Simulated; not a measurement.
# Rb2O6Ge2H2, PBE: a self-consistent calculation at fixed positions

Program: an electronic-structure code (development build), plane waves with its own PAW datasets. The cell is a known structure type with other elements put in, then strained and with its atoms displaced. It was generated, and needn't be a real material.

## Input

Lengths are in Å, energies in eV and positions fractional. Keys for the starting density, mixing and convergence are left out.

```yaml
crystal:
  lattice:
    - [-0.350381, 5.937605, 0.062391]
    - [7.722983, 2.897601, 0.284389]
    - [0.891467, -0.055943, -3.955898]
  atoms:
    - { symbol: Rb, position: [0.332477, 0.326746, 0.708399] }
    - { symbol: Rb, position: [0.675265, 0.675348, 0.298249] }
    - { symbol: O, position: [0.79394, 0.3777, 0.905142] }
    - { symbol: O, position: [0.20231, 0.624064, 0.099819] }
    - { symbol: O, position: [0.719092, 0.148713, 0.264366] }
    - { symbol: O, position: [0.27061, 0.854169, 0.725009] }
    - { symbol: O, position: [0.106485, 0.154724, 0.257233] }
    - { symbol: O, position: [0.900478, 0.84353, 0.733638] }
    - { symbol: Ge, position: [0.883945, 0.232852, 0.145382] }
    - { symbol: Ge, position: [0.120094, 0.767154, 0.863682] }
    - { symbol: H, position: [0.806787, 0.045061, 0.453779] }
    - { symbol: H, position: [0.188294, 0.958996, 0.539785] }
kpoints:
  mp_grid: { grid: [3, 3, 5], shift: [0.5, 0.5, 0.5] }
magnetization:
  spin_polarized: false
scf:
  occupations: { method: fermi_dirac }
  lower_state_search: "off"
hamiltonian:
  pseudopotentials: { kind: paw }
  xc: pbe
basis:
  ecutwfc: 420
```

## Result

- Free energy: -18534.2330 eV per cell, -1544.5194 eV per atom (its zero depends on the PAW datasets)
- Energy extrapolated to zero smearing: -18534.2330 eV per cell
- Valence electrons: 84
- k-points at the start of the run: 23
- Spin: not polarised

Electrons near each atom are the smooth valence density's integral over a sphere (radii in Å: Rb 1.40, O 0.95, Ge 1.40, H 0.66). The spheres may overlap, only waves up to 11 Å⁻¹ are summed, and the values aren't ionic charges.

| Atom | Electrons |
|---|---|
| Rb 1 | 7.46 |
| Rb 2 | 7.45 |
| O 3 | 6.28 |
| O 4 | 6.35 |
| O 5 | 6.30 |
| O 6 | 6.39 |
| O 7 | 6.47 |
| O 8 | 6.46 |
| Ge 9 | 20.26 |
| Ge 10 | 20.58 |
| H 11 | 0.89 |
| H 12 | 0.91 |

Long-wave Fourier components of the smooth valence density, as its integral over the cell times exp(-iG·r), in electrons:

| h k l | d, Å | Re | Im |
|---|---|---|---|
| 0 1 0 | 7.746 | 2.49 | 0.06 |
| 1 0 0 | 5.658 | 22.2 | -0.27 |
| 1 1 0 | 5.430 | 23.5 | 0.25 |
| 1 -1 0 | 4.020 | -9.93 | -0.86 |
| 0 0 1 | 3.982 | 16.0 | -0.53 |
| 0 2 0 | 3.873 | -32.6 | 0.08 |
| 0 1 1 | 3.845 | -25.6 | -0.36 |
| 1 2 0 | 3.781 | -9.39 | -0.01 |
| 1 0 -1 | 3.407 | -4.83 | -0.04 |
| 0 1 -1 | 3.300 | 13.9 | -0.19 |
| 1 1 1 | 3.278 | -1.84 | 0.46 |
| 1 1 -1 | 3.147 | 27.5 | -0.14 |
| 1 0 1 | 3.124 | 27.6 | -0.59 |
| 1 -1 -1 | 3.090 | -38.7 | -0.44 |

This state isn't known to be the ground state.
